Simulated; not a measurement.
# Tl3Pd3Gd3, PBE: a self-consistent calculation at fixed positions

Program: an electronic-structure code (development build), plane waves with its own PAW datasets. The cell matches entry 1523616 of the Crystallography Open Database, at 1.027 times its volume per atom.

## Input

Lengths are in Å, energies in eV and positions fractional. Keys for the starting density, mixing and convergence are left out.

```yaml
crystal:
  lattice:
    - [3.917789, 6.785807, 0.0]
    - [-3.917789, 6.785807, 0.0]
    - [0.0, 0.0, 3.841108]
  atoms:
    - { symbol: Tl, position: [0.245, 0.755, 0.0] }
    - { symbol: Tl, position: [0.755, 0.0, 0.0] }
    - { symbol: Tl, position: [0.0, 0.245, 0.0] }
    - { symbol: Pd, position: [0.0, 0.0, 0.5] }
    - { symbol: Pd, position: [0.3333, 0.3334, 0.0] }
    - { symbol: Pd, position: [0.6667, 0.6666, 0.0] }
    - { symbol: Gd, position: [0.585, 0.415, 0.5] }
    - { symbol: Gd, position: [0.415, 0.0, 0.5] }
    - { symbol: Gd, position: [0.0, 0.585, 0.5] }
kpoints:
  mp_grid: { grid: [3, 3, 5], shift: [0.0, 0.0, 0.0] }
magnetization:
  spin_polarized: false
scf:
  occupations: { method: fermi_dirac }
  lower_state_search: "off"
hamiltonian:
  pseudopotentials: { kind: paw }
  xc: pbe
basis:
  ecutwfc: 420
```

## Result

- Free energy: -83232.1424 eV per cell, -9248.0158 eV per atom (its zero depends on the PAW datasets)
- Energy extrapolated to zero smearing: -83230.8385 eV per cell
- Valence electrons: 147
- k-points at the start of the run: 12
- Spin: not polarised

Electrons near each atom are the smooth valence density's integral over a sphere (radii in Å: Tl 1.40, Pd 1.40, Gd 1.40). The spheres may overlap, only waves up to 11 Å⁻¹ are summed, and the values aren't ionic charges.

| Atom | Electrons |
|---|---|
| Tl 1 | 11.45 |
| Tl 2 | 11.45 |
| Tl 3 | 11.45 |
| Pd 4 | 17.48 |
| Pd 5 | 17.29 |
| Pd 6 | 17.29 |
| Gd 7 | 15.84 |
| Gd 8 | 15.84 |
| Gd 9 | 15.84 |

Long-wave Fourier components of the smooth valence density, as its integral over the cell times exp(-iG·r), in electrons:

| h k l | d, Å | Re | Im |
|---|---|---|---|
| 0 1 0 | 6.786 | 0.57 | 0.00 |
| 1 1 0 | 6.786 | 0.58 | 0.00 |
| 1 0 0 | 6.786 | 0.58 | 0.00 |
| 1 2 0 | 3.918 | 17.6 | -7.08 |
| 1 -1 0 | 3.918 | 17.6 | -7.08 |
| 2 1 0 | 3.918 | 17.6 | 7.08 |
| 0 0 1 | 3.841 | 1.98 | 0.00 |
| 0 2 0 | 3.393 | 15.0 | 0.00 |
| 2 2 0 | 3.393 | 14.9 | 0.00 |
| 2 0 0 | 3.393 | 14.9 | 0.00 |
| 0 1 1 | 3.343 | -8.89 | 0.00 |
| 0 1 -1 | 3.343 | -8.89 | 0.00 |
| 1 1 1 | 3.343 | -8.87 | 0.00 |
| 1 1 -1 | 3.343 | -8.87 | 0.00 |

This state isn't known to be the ground state.
